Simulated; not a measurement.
# Ga3As2HSiCa, r2SCAN: a self-consistent calculation at fixed positions

Program: an electronic-structure code (development build), plane waves with its own PAW datasets. The cell is a stack of two films. It was generated, and needn't be a real material.

## Input

Lengths are in Å, energies in eV and positions fractional. Keys for the starting density, mixing and convergence are left out.

```yaml
crystal:
  lattice:
    - [4.029063, 0.000327, -0.003857]
    - [-2.014813, -3.496067, 0.003767]
    - [-0.011543, -0.006353, 12.07952]
  atoms:
    - { symbol: Ga, position: [0.197915, 0.346115, 0.102751] }
    - { symbol: Ga, position: [0.522804, 0.009691, 0.375385] }
    - { symbol: As, position: [0.543867, 0.016817, 0.167088] }
    - { symbol: As, position: [0.867167, 0.674362, 0.443519] }
    - { symbol: H, position: [0.969222, 0.43743, 0.655465] }
    - { symbol: Si, position: [0.287716, 0.100902, 0.850998] }
    - { symbol: Ga, position: [0.972955, 0.446824, 0.90068] }
    - { symbol: Ca, position: [0.631646, 0.780022, 0.675248] }
kpoints:
  mp_grid: { grid: [5, 5, 2], shift: [0.0, 0.0, 0.0] }
magnetization:
  spin_polarized: false
scf:
  occupations: { method: fermi_dirac }
  lower_state_search: "off"
hamiltonian:
  pseudopotentials: { kind: paw }
  xc: r2scan
basis:
  ecutwfc: 500
```

## Result

- Free energy: -23578.5111 eV per cell, -2947.3139 eV per atom (its zero depends on the PAW datasets)
- Energy extrapolated to zero smearing: -23578.4761 eV per cell
- Valence electrons: 84
- k-points at the start of the run: 26
- Spin: not polarised

Electrons near each atom are the smooth valence density's integral over a sphere (radii in Å: Ga 1.40, As 1.40, H 0.66, Si 1.40, Ca 1.40). The spheres may overlap, only waves up to 11 Å⁻¹ are summed, and the values aren't ionic charges.

| Atom | Electrons |
|---|---|
| Ga 1 | 12.05 |
| Ga 2 | 12.10 |
| As 3 | 14.20 |
| As 4 | 14.17 |
| H 5 | 0.64 |
| Si 6 | 3.35 |
| Ga 7 | 12.19 |
| Ca 8 | 8.39 |

Long-wave Fourier components of the smooth valence density, as its integral over the cell times exp(-iG·r), in electrons:

| h k l | d, Å | Re | Im |
|---|---|---|---|
| 0 0 1 | 12.079 | 2.30 | -14.5 |
| 0 0 2 | 6.040 | 4.27 | 4.03 |
| 0 0 3 | 4.027 | -11.3 | -17.7 |
| 0 1 0 | 3.496 | 2.48 | 1.76 |
| 1 -1 0 | 3.491 | -17.1 | 5.50 |
| 1 0 0 | 3.491 | -3.73 | 8.32 |
| 0 1 1 | 3.359 | -13.2 | -36.2 |
| 0 1 -1 | 3.357 | -2.55 | -5.96 |
| 1 -1 -1 | 3.356 | -4.97 | 5.55 |
| 1 0 -1 | 3.354 | 9.11 | -29.7 |
| 1 0 1 | 3.353 | 2.92 | -2.30 |
| 1 -1 1 | 3.352 | -7.22 | 22.8 |
| 0 1 2 | 3.027 | -19.1 | -3.67 |
| 1 -1 -2 | 3.025 | -12.7 | 5.44 |

This state isn't known to be the ground state.
